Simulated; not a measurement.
# N2CH4, PBE: a self-consistent calculation at fixed positions

Program: an electronic-structure code (development build), plane waves with its own PAW datasets. The system is an isolated atom, molecule or cluster in a periodic box.

## Input

Lengths are in Å, energies in eV and positions fractional. Keys for the starting density, mixing and convergence are left out.

```yaml
crystal:
  lattice:
    - [13.211427, 0.0, 0.0]
    - [0.0, 12.434805, 0.0]
    - [0.0, 0.0, 12.537886]
  atoms:
    - { symbol: "N", position: [0.554507992, 0.528922464, 0.575500719] }
    - { symbol: "N", position: [0.528882176, 0.458122775, 0.494125297] }
    - { symbol: C, position: [0.437136974, 0.449401675, 0.468182025] }
    - { symbol: H, position: [0.623579135, 0.491152556, 0.603357619] }
    - { symbol: H, position: [0.572628214, 0.600069583, 0.545790709] }
    - { symbol: H, position: [0.376420865, 0.503662025, 0.505802119] }
    - { symbol: H, position: [0.411369472, 0.399930417, 0.396642381] }
kpoints:
  mp_grid: { grid: [1, 1, 1], shift: [0.0, 0.0, 0.0] }
magnetization:
  spin_polarized: false
scf:
  occupations: { method: cold, width: 0.056 }
  lower_state_search: "off"
hamiltonian:
  pseudopotentials: { kind: paw }
  xc: pbe
basis:
  ecutwfc: 420
```

## Result

- Free energy: -1081.2718 eV per cell, -154.4674 eV per atom (its zero depends on the PAW datasets)
- Energy extrapolated to zero smearing: -1081.2718 eV per cell
- Valence electrons: 18
- k-points at the start of the run: 1
- Spin: not polarised

Electrons near each atom are the smooth valence density's integral over a sphere (radii in Å: N 1.02, C 1.06, H 0.66). The spheres may overlap, only waves up to 11 Å⁻¹ are summed, and the values aren't ionic charges.

| Atom | Electrons |
|---|---|
| N 1 | 5.51 |
| N 2 | 5.53 |
| C 3 | 4.71 |
| H 4 | 0.86 |
| H 5 | 1.01 |
| H 6 | 0.81 |
| H 7 | 0.81 |

Long-wave Fourier components of the smooth valence density, as its integral over the cell times exp(-iG·r), in electrons:

| h k l | d, Å | Re | Im |
|---|---|---|---|
| 1 0 0 | 13.211 | -16.2 | 0.94 |
| 0 0 1 | 12.538 | -16.4 | 1.61 |
| 0 1 0 | 12.435 | -16.7 | -1.70 |
| 1 0 1 | 9.094 | 13.1 | -2.17 |
| 1 0 -1 | 9.094 | 16.4 | 0.69 |
| 1 1 0 | 9.055 | 14.1 | 0.59 |
| 1 -1 0 | 9.055 | 15.9 | -2.52 |
| 0 1 1 | 8.829 | 14.1 | 0.02 |
| 0 1 -1 | 8.829 | 16.4 | 3.28 |
| 1 1 1 | 7.341 | -10.4 | 0.73 |
| 1 1 -1 | 7.341 | -15.5 | -2.25 |
| 1 -1 1 | 7.341 | -14.0 | 3.66 |
| 1 -1 -1 | 7.341 | -15.0 | 0.87 |
| 2 0 0 | 6.606 | 11.5 | -1.92 |

This state isn't known to be the ground state.
